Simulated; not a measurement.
# Li3LaBi2, revPBE: a self-consistent calculation at fixed positions

Program: an electronic-structure code (development build), plane waves with its own PAW datasets. The cell is a slab in vacuum. It was generated, and needn't be a real material.

## Input

Lengths are in Å, energies in eV and positions fractional. Keys for the starting density, mixing and convergence are left out.

```yaml
crystal:
  lattice:
    - [4.752889, 0.0, 0.0]
    - [0.142742, -7.494403, 0.0]
    - [0.0, 0.0, 19.76466618]
  atoms:
    - { symbol: Li, position: [0.252671, 0.642578, 0.43882245] }
    - { symbol: Li, position: [0.247751, 0.35051, 0.56911518] }
    - { symbol: Li, position: [0.780709, 0.487919, 0.50221634] }
    - { symbol: La, position: [0.725391, 0.973374, 0.49448917] }
    - { symbol: Bi, position: [0.258839, 0.259837, 0.43006039] }
    - { symbol: Bi, position: [0.231003, 0.715719, 0.56993961] }
kpoints:
  mp_grid: { grid: [4, 3, 1], shift: [0.0, 0.5, 0.0] }
magnetization:
  spin_polarized: false
scf:
  occupations: { method: fermi_dirac, width: 0.0799 }
  lower_state_search: "off"
hamiltonian:
  pseudopotentials: { kind: paw }
  xc: revpbe
efield:
  axis: 3
  dipole_correction: true
  amplitude: 0.232
basis:
  ecutwfc: 420
```

## Result

- Free energy: -31688.9654 eV per cell, -5281.4942 eV per atom (its zero depends on the PAW datasets)
- Energy extrapolated to zero smearing: -31688.9342 eV per cell
- Valence electrons: 50
- k-points at the start of the run: 7
- Spin: not polarised

Electrons near each atom are the smooth valence density's integral over a sphere (radii in Å: Li 1.40, La 1.40, Bi 1.40). The spheres may overlap, only waves up to 11 Å⁻¹ are summed, and the values aren't ionic charges.

| Atom | Electrons |
|---|---|
| Li 1 | 2.61 |
| Li 2 | 2.54 |
| Li 3 | 2.49 |
| La 4 | 8.11 |
| Bi 5 | 12.88 |
| Bi 6 | 12.92 |

Long-wave Fourier components of the smooth valence density, as its integral over the cell times exp(-iG·r), in electrons:

| h k l | d, Å | Re | Im |
|---|---|---|---|
| 0 0 1 | 19.765 | -45.7 | -0.27 |
| 0 0 2 | 9.882 | 34.3 | 0.49 |
| 0 1 0 | 7.494 | -0.75 | 0.94 |
| 0 1 1 | 7.008 | -9.47 | -2.21 |
| 0 1 -1 | 7.008 | 9.93 | 0.23 |
| 0 0 3 | 6.588 | -19.5 | -0.67 |
| 0 1 2 | 5.971 | 17.7 | 3.23 |
| 0 1 -2 | 5.971 | -15.4 | -1.05 |
| 0 1 3 | 4.948 | -21.9 | -3.75 |
| 0 1 -3 | 4.948 | 16.1 | 1.36 |
| 0 0 4 | 4.941 | 5.27 | 0.86 |
| 1 0 0 | 4.752 | 0.12 | -18.4 |
| 1 0 1 | 4.620 | 0.20 | 16.7 |
| 1 0 -1 | 4.620 | -0.31 | 14.8 |

This state isn't known to be the ground state.
